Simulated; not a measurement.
# Re2Ag2O8, PBE: a self-consistent calculation at fixed positions

Program: an electronic-structure code (development build), plane waves with its own PAW datasets. The cell is strained, with displaced atoms. It was generated, and needn't be a real material.

## Input

Lengths are in Å, energies in eV and positions fractional. Keys for the starting density, mixing and convergence are left out.

```yaml
crystal:
  lattice:
    - [0.033642, 5.403311, 0.093605]
    - [5.460461, 0.033642, 0.084765]
    - [2.654016, 2.615739, -5.848772]
  atoms:
    - { symbol: Re, position: [0.37962, 0.114558, 0.725264] }
    - { symbol: Re, position: [0.6139, 0.859099, 0.245078] }
    - { symbol: Ag, position: [0.084926, 0.39948, 0.271729] }
    - { symbol: Ag, position: [0.865956, 0.642616, 0.743823] }
    - { symbol: O, position: [0.41714, 0.221449, 0.938806] }
    - { symbol: O, position: [0.77213, 0.614009, 0.418372] }
    - { symbol: O, position: [0.175956, 0.843057, 0.922958] }
    - { symbol: O, position: [0.311968, 0.901708, 0.417118] }
    - { symbol: O, position: [0.572587, 0.679319, 0.080033] }
    - { symbol: O, position: [0.227675, 0.356482, 0.569455] }
    - { symbol: O, position: [0.850561, 0.177027, 0.074085] }
    - { symbol: O, position: [0.693721, 0.06601, 0.604646] }
kpoints:
  mp_grid: { grid: [4, 4, 3], shift: [0.0, 0.0, 0.0] }
magnetization:
  spin_polarized: false
scf:
  occupations: { method: fermi_dirac }
  lower_state_search: "off"
hamiltonian:
  pseudopotentials: { kind: paw }
  xc: pbe
basis:
  ecutwfc: 420
```

## Result

- Free energy: -41450.1725 eV per cell, -3454.1810 eV per atom (its zero depends on the PAW datasets)
- Energy extrapolated to zero smearing: -41450.1724 eV per cell
- Valence electrons: 116
- k-points at the start of the run: 26
- Spin: not polarised

Electrons near each atom are the smooth valence density's integral over a sphere (radii in Å: Re 1.40, Ag 1.40, O 0.95). The spheres may overlap, only waves up to 11 Å⁻¹ are summed, and the values aren't ionic charges.

| Atom | Electrons |
|---|---|
| Re 1 | 15.78 |
| Re 2 | 14.78 |
| Ag 3 | 17.81 |
| Ag 4 | 17.75 |
| O 5 | 5.60 |
| O 6 | 5.63 |
| O 7 | 5.86 |
| O 8 | 5.76 |
| O 9 | 5.63 |
| O 10 | 5.72 |
| O 11 | 5.57 |
| O 12 | 5.86 |

Long-wave Fourier components of the smooth valence density, as the integral over the cell of the density times exp(-iG·r), in electrons:

| h k l | d, Å | Re | Im |
|---|---|---|---|
| 0 0 1 | 5.933 | -3.56 | -0.24 |
| 0 1 0 | 5.018 | -1.34 | 3.77 |
| 1 0 0 | 4.980 | 1.30 | 2.79 |
| 0 1 1 | 4.902 | 4.39 | 8.21 |
| 1 0 1 | 4.853 | -2.27 | -0.74 |
| 1 1 1 | 3.861 | -0.13 | -2.83 |
| 1 -1 0 | 3.817 | -4.59 | -2.07 |
| 1 1 0 | 3.307 | -44.2 | -5.41 |
| 0 1 -1 | 3.251 | 3.53 | -5.41 |
| 1 0 -1 | 3.245 | -2.30 | 3.50 |
| 1 -1 -1 | 3.214 | -39.9 | -6.35 |
| 1 -1 1 | 3.206 | 44.2 | 3.94 |
| 1 1 2 | 3.170 | 47.6 | -0.25 |
| 0 1 2 | 3.157 | 0.96 | -8.52 |

This state isn't known to be the ground state.
